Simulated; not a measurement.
# GaMn3N2RuCu3, r2SCAN: a self-consistent calculation at fixed positions

Program: an electronic-structure code (development build), plane waves with its own PAW datasets. The cell is a stack of two films. It was generated, and needn't be a real material.

## Input

Lengths are in Å, energies in eV and positions fractional. Keys for the starting density, mixing and convergence are left out.

```yaml
crystal:
  lattice:
    - [3.953202, 0.004957, 0.004739]
    - [0.004957, 3.934853, 0.002328]
    - [0.010136, 0.00498, 8.44985]
  atoms:
    - { symbol: Ga, position: [0.15214, 0.512214, 0.102884], spin: 0.0 }
    - { symbol: Mn, position: [0.688743, 0.529662, 0.353966], spin: 4.5 }
    - { symbol: Mn, position: [0.693462, 0.978853, 0.111765], spin: 4.5 }
    - { symbol: Mn, position: [0.19643, 0.985878, 0.336419], spin: 4.5 }
    - { symbol: "N", position: [0.686706, 0.002385, 0.356717], spin: 0.0 }
    - { symbol: Ru, position: [0.558356, 0.512943, 0.619881], spin: 2.0 }
    - { symbol: Cu, position: [0.06605, 0.004096, 0.617265], spin: 1.0 }
    - { symbol: Cu, position: [0.578073, 0.977443, 0.835164], spin: 1.0 }
    - { symbol: Cu, position: [0.071932, 0.500658, 0.844642], spin: 1.0 }
    - { symbol: "N", position: [0.039307, 0.987999, 0.866949], spin: 0.0 }
kpoints:
  mp_grid: { grid: [5, 5, 2], shift: [0.0, 0.0, 0.0] }
magnetization:
  spin_polarized: true
scf:
  occupations: { method: cold, width: 0.0101 }
hamiltonian:
  pseudopotentials: { kind: paw }
  xc: r2scan
basis:
  ecutwfc: 500
```

## Result

- Free energy: -42052.2732 eV per cell, -4205.2273 eV per atom (its zero depends on the PAW datasets)
- Energy extrapolated to zero smearing: -42052.2732 eV per cell
- Valence electrons: 141
- k-points at the start of the run: 26
- Spin: collinear
- Total spin moment of the cell: about 4.7 μB

Electrons near each atom are the smooth valence density's integral over a sphere (radii in Å: Ga 1.40, Mn 1.40, N 1.02, Ru 1.40, Cu 1.40). The spheres may overlap, only waves up to 11 Å⁻¹ are summed, and the values aren't ionic charges. The spin moments are the program's own, from other spheres that don't overlap.

| Atom | Electrons | Spin moment, μB |
|---|---|---|
| Ga 1 | 12.20 | 0.01 |
| Mn 2 | 14.98 | 2.79 |
| Mn 3 | 14.35 | -3.38 |
| Mn 4 | 14.67 | 3.11 |
| N 5 | 5.05 | 0.03 |
| Ru 6 | 15.01 | 1.21 |
| Cu 7 | 18.60 | 0.10 |
| Cu 8 | 19.02 | 0.02 |
| Cu 9 | 19.02 | 0.04 |
| N 10 | 4.87 | 0.08 |

Long-wave Fourier components of the smooth valence density, as its integral over the cell times exp(-iG·r), in electrons:

| h k l | d, Å | Re | Im |
|---|---|---|---|
| 0 0 1 | 8.450 | -0.02 | 13.2 |
| 0 0 2 | 4.225 | -16.8 | 9.39 |
| 1 0 0 | 3.953 | 7.58 | 3.45 |
| 0 1 0 | 3.935 | 13.7 | 8.80 |
| 1 0 1 | 3.584 | 8.91 | 5.14 |
| 1 0 -1 | 3.577 | -2.01 | -5.75 |
| 0 1 1 | 3.569 | -1.06 | 1.93 |
| 0 1 -1 | 3.565 | -3.96 | 0.00 |
| 1 0 2 | 2.890 | -0.72 | -4.14 |
| 1 0 -2 | 2.883 | 5.19 | 3.46 |
| 0 1 2 | 2.881 | -6.92 | -3.00 |
| 0 1 -2 | 2.878 | -2.42 | -0.03 |
| 0 0 3 | 2.817 | -2.55 | 1.36 |
| 1 1 0 | 2.792 | -6.14 | 0.95 |

This state isn't known to be the ground state.
